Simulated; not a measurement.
# Ca4F8, PBE: a self-consistent calculation at fixed positions

Program: an electronic-structure code (development build), plane waves with its own PAW datasets. The cell is disordered. It was generated, and needn't be a real material.

## Input

Lengths are in Å, energies in eV and positions fractional. Keys for the starting density, mixing and convergence are left out.

```yaml
crystal:
  lattice:
    - [5.407476, 0.239706, 0.378564]
    - [-0.535313, 5.447834, -0.624187]
    - [0.348358, 0.084735, 5.622471]
  atoms:
    - { symbol: Ca, position: [0.296603, 0.155896, 0.257631] }
    - { symbol: Ca, position: [0.741508, 0.559235, 0.346134] }
    - { symbol: Ca, position: [0.328379, 0.47636, 0.804081] }
    - { symbol: Ca, position: [0.746633, 0.07289, 0.680767] }
    - { symbol: F, position: [0.70436, 0.980156, 0.250705] }
    - { symbol: F, position: [0.789156, 0.804071, 0.993941] }
    - { symbol: F, position: [0.172506, 0.56338, 0.435214] }
    - { symbol: F, position: [0.86864, 0.185705, 0.08465] }
    - { symbol: F, position: [0.100185, 0.850037, 0.974926] }
    - { symbol: F, position: [0.874134, 0.450093, 0.916004] }
    - { symbol: F, position: [0.210961, 0.714411, 0.190037] }
    - { symbol: F, position: [0.279729, 0.97054, 0.745445] }
kpoints:
  mp_grid: { grid: [4, 4, 3], shift: [0.5, 0.0, 0.0] }
magnetization:
  spin_polarized: false
scf:
  occupations: { method: fermi_dirac }
  lower_state_search: "off"
hamiltonian:
  pseudopotentials: { kind: paw }
  xc: pbe
basis:
  ecutwfc: 420
```

## Result

- Free energy: -13726.0923 eV per cell, -1143.8410 eV per atom (its zero depends on the PAW datasets)
- Energy extrapolated to zero smearing: -13725.9498 eV per cell
- Valence electrons: 96
- k-points at the start of the run: 24
- Spin: not polarised

Electrons near each atom are the smooth valence density's integral over a sphere (radii in Å: Ca 1.40, F 0.96). The spheres may overlap, only waves up to 11 Å⁻¹ are summed, and the values aren't ionic charges.

| Atom | Electrons |
|---|---|
| Ca 1 | 8.41 |
| Ca 2 | 8.43 |
| Ca 3 | 8.43 |
| Ca 4 | 8.44 |
| F 5 | 6.76 |
| F 6 | 6.75 |
| F 7 | 6.72 |
| F 8 | 6.76 |
| F 9 | 6.77 |
| F 10 | 6.71 |
| F 11 | 6.74 |
| F 12 | 6.67 |

Long-wave Fourier components of the smooth valence density, as its integral over the cell times exp(-iG·r), in electrons:

| h k l | d, Å | Re | Im |
|---|---|---|---|
| 0 0 1 | 5.558 | 14.9 | -7.11 |
| 0 1 0 | 5.473 | 4.05 | 5.93 |
| 1 0 0 | 5.372 | 10.8 | 1.05 |
| 1 0 1 | 4.133 | 14.6 | 2.70 |
| 0 1 -1 | 4.104 | 2.41 | 3.68 |
| 1 -1 0 | 3.929 | -8.14 | 1.29 |
| 1 1 0 | 3.745 | 2.61 | 9.85 |
| 0 1 1 | 3.723 | 8.84 | 4.44 |
| 1 0 -1 | 3.640 | 7.77 | 6.57 |
| 1 -1 1 | 3.486 | 0.56 | -3.61 |
| 1 1 1 | 3.138 | 6.35 | 2.85 |
| 1 1 -1 | 3.075 | 5.84 | -8.24 |
| 1 -1 -1 | 2.988 | 2.80 | -3.04 |
| 0 0 2 | 2.779 | -9.94 | 6.76 |

This state isn't known to be the ground state.
